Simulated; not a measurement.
# CdHgO2, PBE: a self-consistent calculation at fixed positions

Program: an electronic-structure code (development build), plane waves with its own PAW datasets. The cell is strained, with displaced atoms. It was generated, and needn't be a real material.

## Input

Lengths are in Å, energies in eV and positions fractional. Keys for the starting density, mixing and convergence are left out.

```yaml
crystal:
  lattice:
    - [2.791288, 1.61887, 0.02167]
    - [2.870601, -1.755187, 0.038205]
    - [0.06402, 0.025171, -5.834635]
  atoms:
    - { symbol: Cd, position: [0.984313, 0.001213, 0.004347] }
    - { symbol: Hg, position: [0.515999, 0.497049, 0.501527] }
    - { symbol: O, position: [0.337166, 0.324526, 0.210583] }
    - { symbol: O, position: [0.651812, 0.673797, 0.794508] }
kpoints:
  mp_grid: { grid: [6, 6, 3], shift: [0.5, 0.0, 0.0] }
magnetization:
  spin_polarized: false
scf:
  occupations: { method: fermi_dirac }
  lower_state_search: "off"
hamiltonian:
  pseudopotentials: { kind: paw }
  xc: pbe
basis:
  ecutwfc: 420
```

## Result

- Free energy: -23200.1360 eV per cell, -5800.0340 eV per atom (its zero depends on the PAW datasets)
- Energy extrapolated to zero smearing: -23200.1359 eV per cell
- Valence electrons: 52
- k-points at the start of the run: 54
- Spin: not polarised

Electrons near each atom are the smooth valence density's integral over a sphere (radii in Å: Cd 1.40, Hg 1.40, O 0.95). The spheres may overlap, only waves up to 11 Å⁻¹ are summed, and the values aren't ionic charges.

| Atom | Electrons |
|---|---|
| Cd 1 | 18.85 |
| Hg 2 | 18.93 |
| O 3 | 5.68 |
| O 4 | 5.69 |

Long-wave Fourier components of the smooth valence density, as its integral over the cell times exp(-iG·r), in electrons:

| h k l | d, Å | Re | Im |
|---|---|---|---|
| 0 0 1 | 5.835 | 3.28 | -0.36 |
| 0 1 0 | 2.958 | -2.98 | -0.35 |
| 0 0 2 | 2.917 | 17.7 | -0.70 |
| 1 0 0 | 2.837 | -3.60 | 2.30 |
| 1 1 0 | 2.829 | 20.4 | 0.04 |
| 0 1 -1 | 2.647 | 29.4 | 0.69 |
| 0 1 1 | 2.631 | 15.3 | -0.24 |
| 1 0 1 | 2.559 | 15.1 | -0.47 |
| 1 1 1 | 2.546 | 6.88 | 1.88 |
| 1 1 -1 | 2.545 | -6.32 | 1.75 |
| 1 0 -1 | 2.544 | 27.6 | 0.80 |
| 0 1 -2 | 2.085 | 6.82 | 0.34 |
| 0 1 2 | 2.070 | 1.03 | -0.60 |
| 1 0 2 | 2.042 | 1.80 | 1.39 |

This state isn't known to be the ground state.
